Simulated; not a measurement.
# Cd2Tb2Cl12, LDA: a self-consistent calculation at fixed positions

Program: an electronic-structure code (development build), plane waves with its own PAW datasets. The cell is a known structure type with other elements put in, at an estimated volume. It was generated, and needn't be a real material.

## Input

Lengths are in Å, energies in eV and positions fractional. Keys for the starting density, mixing and convergence are left out.

```yaml
crystal:
  lattice:
    - [6.247454, 0.0, 0.0]
    - [0.0, 6.247454, 0.0]
    - [0.0, 0.0, 9.26636]
  atoms:
    - { symbol: Cd, position: [0.0, 0.0, 0.5] }
    - { symbol: Cd, position: [0.0, 0.0, 0.0] }
    - { symbol: Tb, position: [0.5, 0.5, 0.75] }
    - { symbol: Tb, position: [0.5, 0.5, 0.25] }
    - { symbol: Cl, position: [0.2, 0.262, 0.3224] }
    - { symbol: Cl, position: [0.738, 0.2, 0.8224] }
    - { symbol: Cl, position: [0.8, 0.738, 0.3224] }
    - { symbol: Cl, position: [0.262, 0.8, 0.8224] }
    - { symbol: Cl, position: [0.8, 0.738, 0.6776] }
    - { symbol: Cl, position: [0.262, 0.8, 0.1776] }
    - { symbol: Cl, position: [0.2, 0.262, 0.6776] }
    - { symbol: Cl, position: [0.738, 0.2, 0.1776] }
    - { symbol: Cl, position: [0.351, 0.693, 0.5] }
    - { symbol: Cl, position: [0.307, 0.351, 0.0] }
    - { symbol: Cl, position: [0.649, 0.307, 0.5] }
    - { symbol: Cl, position: [0.693, 0.649, 0.0] }
kpoints:
  mp_grid: { grid: [3, 3, 2], shift: [0.5, 0.5, 0.5] }
magnetization:
  spin_polarized: false
scf:
  occupations: { method: fermi_dirac, width: 0.1332 }
  lower_state_search: "off"
hamiltonian:
  pseudopotentials: { kind: paw }
  xc: lda
basis:
  ecutwfc: 420
```

## Result

- Free energy: -48243.3694 eV per cell, -3015.2106 eV per atom (its zero depends on the PAW datasets)
- Energy extrapolated to zero smearing: -48242.1147 eV per cell
- Valence electrons: 162
- k-points at the start of the run: 3
- Spin: not polarised

Electrons near each atom are the smooth valence density's integral over a sphere (radii in Å: Cd 1.40, Tb 1.40, Cl 1.28). The spheres may overlap, only waves up to 11 Å⁻¹ are summed, and the values aren't ionic charges.

| Atom | Electrons |
|---|---|
| Cd 1 | 18.50 |
| Cd 2 | 18.50 |
| Tb 3 | 17.04 |
| Tb 4 | 17.04 |
| Cl 5 | 6.18 |
| Cl 6 | 6.18 |
| Cl 7 | 6.18 |
| Cl 8 | 6.18 |
| Cl 9 | 6.18 |
| Cl 10 | 6.18 |
| Cl 11 | 6.18 |
| Cl 12 | 6.18 |
| Cl 13 | 6.16 |
| Cl 14 | 6.16 |
| Cl 15 | 6.16 |
| Cl 16 | 6.16 |

Long-wave Fourier components of the smooth valence density, as its integral over the cell times exp(-iG·r), in electrons:

| h k l | d, Å | Re | Im |
|---|---|---|---|
| 0 1 0 | 6.247 | -2.91 | 0.00 |
| 1 0 0 | 6.247 | -2.91 | 0.00 |
| 0 1 1 | 5.180 | 1.06 | 0.00 |
| 0 1 -1 | 5.180 | 1.06 | 0.00 |
| 1 0 1 | 5.180 | -1.06 | 0.00 |
| 1 0 -1 | 5.180 | -1.06 | 0.00 |
| 0 0 2 | 4.633 | -1.43 | 0.00 |
| 1 1 0 | 4.418 | 64.4 | 0.00 |
| 1 -1 0 | 4.418 | 64.4 | 0.00 |
| 1 1 1 | 3.988 | 1.54 | 0.00 |
| 1 1 -1 | 3.988 | 1.54 | 0.00 |
| 1 -1 1 | 3.988 | -1.54 | 0.00 |
| 1 -1 -1 | 3.988 | -1.54 | 0.00 |
| 0 1 2 | 3.721 | 45.8 | 0.00 |

This state isn't known to be the ground state.
